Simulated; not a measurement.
# Ca2Al2H8, r2SCAN: a self-consistent calculation at fixed positions

Program: an electronic-structure code (development build), plane waves with its own PAW datasets. The cell is a known structure type with other elements put in, then strained and with its atoms displaced. It was generated, and needn't be a real material.

## Input

Lengths are in Å, energies in eV and positions fractional. Keys for the starting density, mixing and convergence are left out.

```yaml
crystal:
  lattice:
    - [-0.007194, 4.829067, 0.064959]
    - [4.863082, -0.007194, 0.047068]
    - [2.376491, 2.339926, -5.313941]
  atoms:
    - { symbol: Ca, position: [0.374747, 0.113071, 0.749289] }
    - { symbol: Ca, position: [0.62878, 0.865688, 0.256503] }
    - { symbol: Al, position: [0.863829, 0.609012, 0.750935] }
    - { symbol: Al, position: [0.106909, 0.379007, 0.263129] }
    - { symbol: H, position: [0.646272, 0.315379, 0.917297] }
    - { symbol: H, position: [0.804882, 0.449121, 0.418089] }
    - { symbol: H, position: [0.942281, 0.770408, 0.926776] }
    - { symbol: H, position: [0.2824, 0.144219, 0.420634] }
    - { symbol: H, position: [0.356809, 0.696955, 0.073813] }
    - { symbol: H, position: [0.203019, 0.557908, 0.567626] }
    - { symbol: H, position: [0.052121, 0.222582, 0.085879] }
    - { symbol: H, position: [0.724213, 0.871564, 0.570756] }
kpoints:
  mp_grid: { grid: [4, 4, 4], shift: [0.0, 0.5, 0.5] }
magnetization:
  spin_polarized: false
scf:
  occupations: { method: fermi_dirac }
  lower_state_search: "off"
hamiltonian:
  pseudopotentials: { kind: paw }
  xc: r2scan
basis:
  ecutwfc: 500
```

## Result

- Free energy: -4853.5470 eV per cell, -404.4622 eV per atom (its zero depends on the PAW datasets)
- Energy extrapolated to zero smearing: -4853.4803 eV per cell
- Valence electrons: 34
- k-points at the start of the run: 32
- Spin: not polarised

Electrons near each atom are the smooth valence density's integral over a sphere (radii in Å: Ca 1.40, Al 1.40, H 0.66). The spheres may overlap, only waves up to 11 Å⁻¹ are summed, and the values aren't ionic charges.

| Atom | Electrons |
|---|---|
| Ca 1 | 8.53 |
| Ca 2 | 8.54 |
| Al 3 | 2.42 |
| Al 4 | 2.47 |
| H 5 | 0.75 |
| H 6 | 0.75 |
| H 7 | 0.70 |
| H 8 | 0.72 |
| H 9 | 0.71 |
| H 10 | 0.70 |
| H 11 | 0.72 |
| H 12 | 0.72 |

Long-wave Fourier components of the smooth valence density, as its integral over the cell times exp(-iG·r), in electrons:

| h k l | d, Å | Re | Im |
|---|---|---|---|
| 0 0 1 | 5.368 | -0.55 | -0.13 |
| 0 1 0 | 4.462 | 7.48 | 0.64 |
| 1 0 0 | 4.448 | -7.43 | 0.35 |
| 0 1 1 | 4.397 | 7.42 | 0.58 |
| 1 0 1 | 4.360 | 8.03 | -0.49 |
| 1 -1 0 | 3.432 | -0.10 | 0.00 |
| 1 1 1 | 3.420 | 0.91 | -0.02 |
| 1 1 0 | 2.928 | -11.8 | -0.73 |
| 1 0 -1 | 2.912 | -6.08 | 0.17 |
| 0 1 -1 | 2.909 | -6.42 | -0.54 |
| 1 -1 -1 | 2.898 | -11.9 | 0.49 |
| 1 -1 1 | 2.884 | 11.7 | -1.13 |
| 0 1 2 | 2.856 | -6.62 | -0.21 |
| 1 1 2 | 2.843 | 11.5 | 0.35 |

This state isn't known to be the ground state.
